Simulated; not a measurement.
# P4Pt4Si4, r2SCAN with spin-orbit coupling: a self-consistent calculation at fixed positions

Program: an electronic-structure code (development build), plane waves with its own PAW datasets. The cell is a known structure type with other elements put in, then strained and with its atoms displaced. It was generated, and needn't be a real material.

## Input

Lengths are in Å, energies in eV and positions fractional. Keys for the starting density, mixing and convergence are left out.

```yaml
crystal:
  lattice:
    - [6.478505, -0.052883, 0.012898]
    - [-0.031486, 3.855028, 0.099697]
    - [0.0148, 0.192133, 7.25184]
  atoms:
    - { symbol: P, position: [0.030553, 0.235434, 0.154861] }
    - { symbol: P, position: [0.474485, 0.787841, 0.660918] }
    - { symbol: P, position: [0.538167, 0.277106, 0.30138] }
    - { symbol: P, position: [0.971362, 0.741712, 0.81941] }
    - { symbol: Pt, position: [0.155442, 0.314473, 0.58127] }
    - { symbol: Pt, position: [0.362772, 0.692056, 0.040528] }
    - { symbol: Pt, position: [0.642374, 0.192806, 0.952309] }
    - { symbol: Pt, position: [0.85421, 0.750846, 0.409635] }
    - { symbol: Si, position: [0.744549, 0.288826, 0.628758] }
    - { symbol: Si, position: [0.709878, 0.780658, 0.138167] }
    - { symbol: Si, position: [0.302122, 0.237479, 0.864208] }
    - { symbol: Si, position: [0.272744, 0.772366, 0.370626] }
kpoints:
  mp_grid: { grid: [3, 5, 3], shift: [0.5, 0.5, 0.5] }
magnetization:
  noncollinear: true
  spin_orbit: true
scf:
  occupations: { method: fermi_dirac, width: 0.0967 }
hamiltonian:
  pseudopotentials: { kind: paw_fr }
  xc: r2scan
basis:
  ecutwfc: 500
```

## Result

- Free energy: -55634.3347 eV per cell, -4636.1946 eV per atom (its zero depends on the PAW datasets)
- Energy extrapolated to zero smearing: -55634.2505 eV per cell
- Valence electrons: 108
- k-points at the start of the run: 23
- Spin: spinor wavefunctions, with every site's spin moment under 0.01 μB

Electrons near each atom are the smooth valence density's integral over a sphere (radii in Å: P 1.39, Pt 1.40, Si 1.40). The spheres may overlap, only waves up to 11 Å⁻¹ are summed, and the values aren't ionic charges.

| Atom | Electrons |
|---|---|
| P 1 | 4.23 |
| P 2 | 4.48 |
| P 3 | 4.56 |
| P 4 | 4.22 |
| Pt 5 | 17.21 |
| Pt 6 | 17.45 |
| Pt 7 | 17.57 |
| Pt 8 | 17.23 |
| Si 9 | 3.52 |
| Si 10 | 4.60 |
| Si 11 | 4.22 |
| Si 12 | 3.53 |

Long-wave Fourier components of the smooth valence density, as its integral over the cell times exp(-iG·r), in electrons:

| h k l | d, Å | Re | Im |
|---|---|---|---|
| 0 0 1 | 7.244 | 3.70 | -0.23 |
| 1 0 0 | 6.478 | -3.94 | 0.12 |
| 1 0 1 | 4.840 | -21.0 | 0.35 |
| 1 0 -1 | 4.818 | -33.4 | 1.35 |
| 0 1 0 | 3.851 | -4.54 | 1.03 |
| 0 0 2 | 3.622 | 27.2 | 0.56 |
| 0 1 1 | 3.477 | 19.2 | -1.24 |
| 1 -1 0 | 3.334 | -1.35 | 9.03 |
| 0 1 -1 | 3.329 | -10.2 | -1.12 |
| 1 1 0 | 3.286 | -3.95 | 10.6 |
| 2 0 0 | 3.239 | -8.83 | 0.68 |
| 1 0 2 | 3.168 | -27.7 | -1.22 |
| 1 0 -2 | 3.155 | 16.3 | -2.21 |
| 1 -1 -1 | 3.079 | -20.4 | 8.07 |

This state isn't known to be the ground state.
